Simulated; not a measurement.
# CaTl3, a composed functional: a self-consistent calculation at fixed positions

Program: an electronic-structure code (development build), plane waves with its own PAW datasets. The cell is strained, with displaced atoms. It was generated, and needn't be a real material.

## Input

Lengths are in Å, energies in eV and positions fractional. Keys for the starting density, mixing and convergence are left out.

```yaml
crystal:
  lattice:
    - [4.831547, 0.000723, 0.010207]
    - [0.000723, 4.970148, 0.032438]
    - [0.010207, 0.032438, 4.820776]
  atoms:
    - { symbol: Ca, position: [0.002349, 0.994426, 0.996955] }
    - { symbol: Tl, position: [0.985734, 0.494621, 0.503578] }
    - { symbol: Tl, position: [0.482158, 0.003289, 0.510945] }
    - { symbol: Tl, position: [0.492296, 0.491282, 0.997108] }
kpoints:
  mp_grid: { grid: [4, 4, 4], shift: [0.5, 0.0, 0.5] }
magnetization:
  spin_polarized: false
scf:
  occupations: { method: fermi_dirac, width: 0.1475 }
  lower_state_search: "off"
hamiltonian:
  pseudopotentials: { kind: paw }
  xc: { exchange: b88, correlation: lyp }
basis:
  ecutwfc: 420
```

## Result

- Free energy: -36239.5540 eV per cell, -9059.8885 eV per atom (its zero depends on the PAW datasets)
- Energy extrapolated to zero smearing: -36239.4544 eV per cell
- Valence electrons: 49
- k-points at the start of the run: 32
- Spin: not polarised

Electrons near each atom are the smooth valence density's integral over a sphere (radii in Å: Ca 1.40, Tl 1.40). The spheres may overlap, only waves up to 11 Å⁻¹ are summed, and the values aren't ionic charges.

| Atom | Electrons |
|---|---|
| Ca 1 | 8.41 |
| Tl 2 | 11.31 |
| Tl 3 | 11.32 |
| Tl 4 | 11.31 |

Long-wave Fourier components of the smooth valence density, as its integral over the cell times exp(-iG·r), in electrons:

| h k l | d, Å | Re | Im |
|---|---|---|---|
| 0 1 0 | 4.970 | -2.41 | -0.83 |
| 1 0 0 | 4.832 | -2.39 | -0.82 |
| 0 0 1 | 4.820 | -2.39 | 1.23 |
| 0 1 1 | 3.483 | -1.74 | 0.56 |
| 1 1 0 | 3.465 | -1.72 | -0.77 |
| 1 -1 0 | 3.464 | -1.70 | -1.86 |
| 0 1 -1 | 3.438 | -1.76 | -0.14 |
| 1 0 1 | 3.420 | -1.73 | -0.68 |
| 1 0 -1 | 3.405 | -1.83 | 0.08 |
| 1 1 1 | 2.830 | 24.6 | 1.79 |
| 1 -1 -1 | 2.821 | 24.4 | 1.27 |
| 1 -1 1 | 2.805 | 24.4 | 0.54 |
| 1 1 -1 | 2.797 | 24.1 | 2.49 |
| 0 2 0 | 2.485 | 20.9 | 1.06 |

This state isn't known to be the ground state.
